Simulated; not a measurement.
# Bi10Cd5, r2SCAN: a self-consistent calculation at fixed positions

Program: an electronic-structure code (development build), plane waves with its own PAW datasets. The cell is a known structure type with other elements put in, at an estimated volume, with no exact symmetry. It was generated, and needn't be a real material.

## Input

Lengths are in Å, energies in eV and positions fractional. Keys for the starting density, mixing and convergence are left out.

```yaml
crystal:
  lattice:
    - [3.97997815, 0.13789476, -0.02457095]
    - [-1.87056875, 3.37905918, 0.04947631]
    - [-2.1482384, 1.42653573, 31.533004]
  atoms:
    - { symbol: Bi, position: [0.333699, 0.623961, 0.05965] }
    - { symbol: Bi, position: [0.719158, 0.383792, 0.942939] }
    - { symbol: Cd, position: [0.987038, 0.981604, 0.003049] }
    - { symbol: Bi, position: [0.075273, 0.890399, 0.249491] }
    - { symbol: Bi, position: [0.909753, 0.057441, 0.751344] }
    - { symbol: Bi, position: [0.764936, 0.198694, 0.348356] }
    - { symbol: Bi, position: [0.24168, 0.783613, 0.652507] }
    - { symbol: Cd, position: [0.491379, 0.575248, 0.385341] }
    - { symbol: Cd, position: [0.496755, 0.455727, 0.601422] }
    - { symbol: Bi, position: [0.136083, 0.86982, 0.448292] }
    - { symbol: Bi, position: [0.972874, 0.164649, 0.552268] }
    - { symbol: Bi, position: [0.737798, 0.285143, 0.146731] }
    - { symbol: Bi, position: [0.276975, 0.659395, 0.847047] }
    - { symbol: Cd, position: [0.419267, 0.669768, 0.192764] }
    - { symbol: Cd, position: [0.607956, 0.373479, 0.799355] }
kpoints:
  mp_grid: { grid: [5, 5, 1], shift: [0.5, 0.5, 0.0] }
magnetization:
  spin_polarized: false
scf:
  occupations: { method: fermi_dirac }
  lower_state_search: "off"
hamiltonian:
  pseudopotentials: { kind: paw }
  xc: r2scan
basis:
  ecutwfc: 500
```

## Result

- Free energy: -165442.2118 eV per cell, -11029.4808 eV per atom (its zero depends on the PAW datasets)
- Energy extrapolated to zero smearing: -165442.0769 eV per cell
- Valence electrons: 250
- k-points at the start of the run: 13
- Spin: not polarised

Electrons near each atom are the smooth valence density's integral over a sphere (radii in Å: Bi 1.40, Cd 1.40). The spheres may overlap, only waves up to 11 Å⁻¹ are summed, and the values aren't ionic charges.

| Atom | Electrons |
|---|---|
| Bi 1 | 12.82 |
| Bi 2 | 12.79 |
| Cd 3 | 18.88 |
| Bi 4 | 12.81 |
| Bi 5 | 12.90 |
| Bi 6 | 13.10 |
| Bi 7 | 12.88 |
| Cd 8 | 19.22 |
| Cd 9 | 19.20 |
| Bi 10 | 12.73 |
| Bi 11 | 12.94 |
| Bi 12 | 12.95 |
| Bi 13 | 12.90 |
| Cd 14 | 19.10 |
| Cd 15 | 19.17 |

Long-wave Fourier components of the smooth valence density, as its integral over the cell times exp(-iG·r), in electrons:

| h k l | d, Å | Re | Im |
|---|---|---|---|
| 0 0 1 | 31.501 | 2.13 | -1.14 |
| 0 0 2 | 15.750 | -5.87 | -2.17 |
| 0 0 3 | 10.500 | 0.97 | -3.37 |
| 0 0 4 | 7.875 | -12.3 | -8.13 |
| 0 0 5 | 6.300 | 81.6 | 10.2 |
| 0 0 6 | 5.250 | 4.29 | -1.87 |
| 0 0 7 | 4.500 | -12.5 | -2.52 |
| 0 0 8 | 3.938 | 1.04 | 0.80 |
| 1 0 0 | 3.546 | -15.6 | -1.23 |
| 1 0 -1 | 3.539 | 11.5 | 6.42 |
| 1 0 1 | 3.509 | 3.38 | 11.2 |
| 0 0 9 | 3.500 | -6.03 | -13.5 |
| 1 0 -2 | 3.488 | 34.9 | -4.92 |
| 0 1 1 | 3.438 | 20.2 | -3.86 |

This state isn't known to be the ground state.
